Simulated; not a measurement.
# HgPd, PBEsol with spin-orbit coupling: a self-consistent calculation at fixed positions

Program: an electronic-structure code (development build), plane waves with its own PAW datasets. The cell is strained, with displaced atoms. It was generated, and needn't be a real material.

## Input

Lengths are in Å, energies in eV and positions fractional. Keys for the starting density, mixing and convergence are left out.

```yaml
crystal:
  lattice:
    - [2.961942, -0.00037, -0.008111]
    - [-0.00037, 2.925434, -0.024871]
    - [-0.009923, -0.030427, 3.668922]
  atoms:
    - { symbol: Hg, position: [0.049057, 0.050123, 0.973173] }
    - { symbol: Pd, position: [0.437432, 0.49341, 0.529066], spin: 1, spin_axis: [-0.0027, -0.00829, 0.99996] }
kpoints:
  mp_grid: { grid: [6, 6, 5], shift: [0.5, 0.5, 0.5] }
magnetization:
  noncollinear: true
  spin_orbit: true
scf:
  occupations: { method: fermi_dirac }
hamiltonian:
  pseudopotentials: { kind: paw_fr }
  xc: pbesol
basis:
  ecutwfc: 420
```

## Result

- Free energy: -20616.3718 eV per cell, -10308.1859 eV per atom (its zero depends on the PAW datasets)
- Energy extrapolated to zero smearing: -20616.3611 eV per cell
- Valence electrons: 38
- k-points at the start of the run: 180
- Spin: spinor wavefunctions, with every site's spin moment under 0.01 μB

Electrons near each atom are the smooth valence density's integral over a sphere (radii in Å: Hg 1.40, Pd 1.40). The spheres may overlap, only waves up to 11 Å⁻¹ are summed, and the values aren't ionic charges.

| Atom | Electrons |
|---|---|
| Hg 1 | 18.95 |
| Pd 2 | 17.55 |

Long-wave Fourier components of the smooth valence density, as its integral over the cell times exp(-iG·r), in electrons:

| h k l | d, Å | Re | Im |
|---|---|---|---|
| 0 0 1 | 3.668 | 1.05 | 4.85 |
| 1 0 0 | 2.962 | 1.11 | -8.19 |
| 0 1 0 | 2.925 | 0.19 | -4.26 |
| 1 0 -1 | 2.311 | 15.9 | 0.55 |
| 0 1 -1 | 2.306 | 17.1 | -2.39 |
| 1 0 1 | 2.298 | 18.0 | 0.55 |
| 0 1 1 | 2.269 | 17.9 | -2.59 |
| 1 -1 0 | 2.082 | 15.6 | 2.76 |
| 1 1 0 | 2.081 | 13.8 | -1.48 |
| 0 0 2 | 1.834 | 12.3 | -0.10 |
| 1 1 -1 | 1.822 | -0.56 | -8.39 |
| 1 -1 1 | 1.817 | 0.20 | 0.08 |
| 1 -1 -1 | 1.804 | 1.00 | -4.24 |
| 1 1 1 | 1.798 | -0.25 | -4.37 |

This state isn't known to be the ground state.
